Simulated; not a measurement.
# Pd4As4Se4, r2SCAN: a self-consistent calculation at fixed positions

Program: an electronic-structure code (development build), plane waves with its own PAW datasets. The cell is disordered. It was generated, and needn't be a real material.

## Input

Lengths are in Å, energies in eV and positions fractional. Keys for the starting density, mixing and convergence are left out.

```yaml
crystal:
  lattice:
    - [4.70029, 0.834833, -0.061857]
    - [-3.473824, 6.389314, -1.50168]
    - [0.631325, -0.079114, 6.945965]
  atoms:
    - { symbol: Pd, position: [0.462239, 0.587213, 0.1049] }
    - { symbol: Pd, position: [0.833418, 0.540137, 0.382843] }
    - { symbol: Pd, position: [0.239176, 0.369811, 0.496726] }
    - { symbol: Pd, position: [0.986945, 0.081933, 0.145842] }
    - { symbol: As, position: [0.202477, 0.245032, 0.835993] }
    - { symbol: As, position: [0.414287, 0.953864, 0.250471] }
    - { symbol: As, position: [0.452909, 0.757957, 0.502965] }
    - { symbol: As, position: [0.00241, 0.971466, 0.514317] }
    - { symbol: Se, position: [0.037305, 0.575612, 0.852671] }
    - { symbol: Se, position: [0.705187, 0.286821, 0.995755] }
    - { symbol: Se, position: [0.640418, 0.181906, 0.608868] }
    - { symbol: Se, position: [0.342969, 0.937221, 0.860588] }
kpoints:
  mp_grid: { grid: [4, 3, 3], shift: [0.5, 0.5, 0.5] }
magnetization:
  spin_polarized: false
scf:
  occupations: { method: fermi_dirac, width: 0.029 }
  lower_state_search: "off"
hamiltonian:
  pseudopotentials: { kind: paw }
  xc: r2scan
basis:
  ecutwfc: 500
```

## Result

- Free energy: -69308.3279 eV per cell, -5775.6940 eV per atom (its zero depends on the PAW datasets)
- Energy extrapolated to zero smearing: -69308.3184 eV per cell
- Valence electrons: 196
- k-points at the start of the run: 18
- Spin: not polarised

Electrons near each atom are the smooth valence density's integral over a sphere (radii in Å: Pd 1.40, As 1.40, Se 1.40). The spheres may overlap, only waves up to 11 Å⁻¹ are summed, and the values aren't ionic charges.

| Atom | Electrons |
|---|---|
| Pd 1 | 17.16 |
| Pd 2 | 17.10 |
| Pd 3 | 17.19 |
| Pd 4 | 17.20 |
| As 5 | 14.16 |
| As 6 | 14.02 |
| As 7 | 14.02 |
| As 8 | 14.06 |
| Se 9 | 14.95 |
| Se 10 | 15.14 |
| Se 11 | 15.12 |
| Se 12 | 15.13 |

Long-wave Fourier components of the smooth valence density, as the integral over the cell of the density times exp(-iG·r), in electrons:

| h k l | d, Å | Re | Im |
|---|---|---|---|
| 0 1 0 | 6.854 | 3.89 | -16.3 |
| 0 0 1 | 6.747 | -4.46 | -2.39 |
| 0 1 -1 | 5.527 | -15.3 | -8.53 |
| 1 0 0 | 4.543 | -4.13 | -17.1 |
| 1 -1 0 | 4.449 | -11.5 | 4.19 |
| 0 1 1 | 4.313 | 13.2 | -7.15 |
| 1 -1 1 | 4.008 | -1.13 | -21.5 |
| 1 0 -1 | 3.775 | -15.2 | -8.50 |
| 1 0 1 | 3.761 | 12.6 | 2.55 |
| 1 -1 -1 | 3.477 | -16.1 | 11.1 |
| 0 2 0 | 3.427 | 17.5 | -10.5 |
| 0 2 -1 | 3.408 | 7.83 | 9.72 |
| 0 0 2 | 3.374 | 27.9 | 7.62 |
| 0 1 -2 | 3.369 | -4.19 | 11.8 |

This state isn't known to be the ground state.
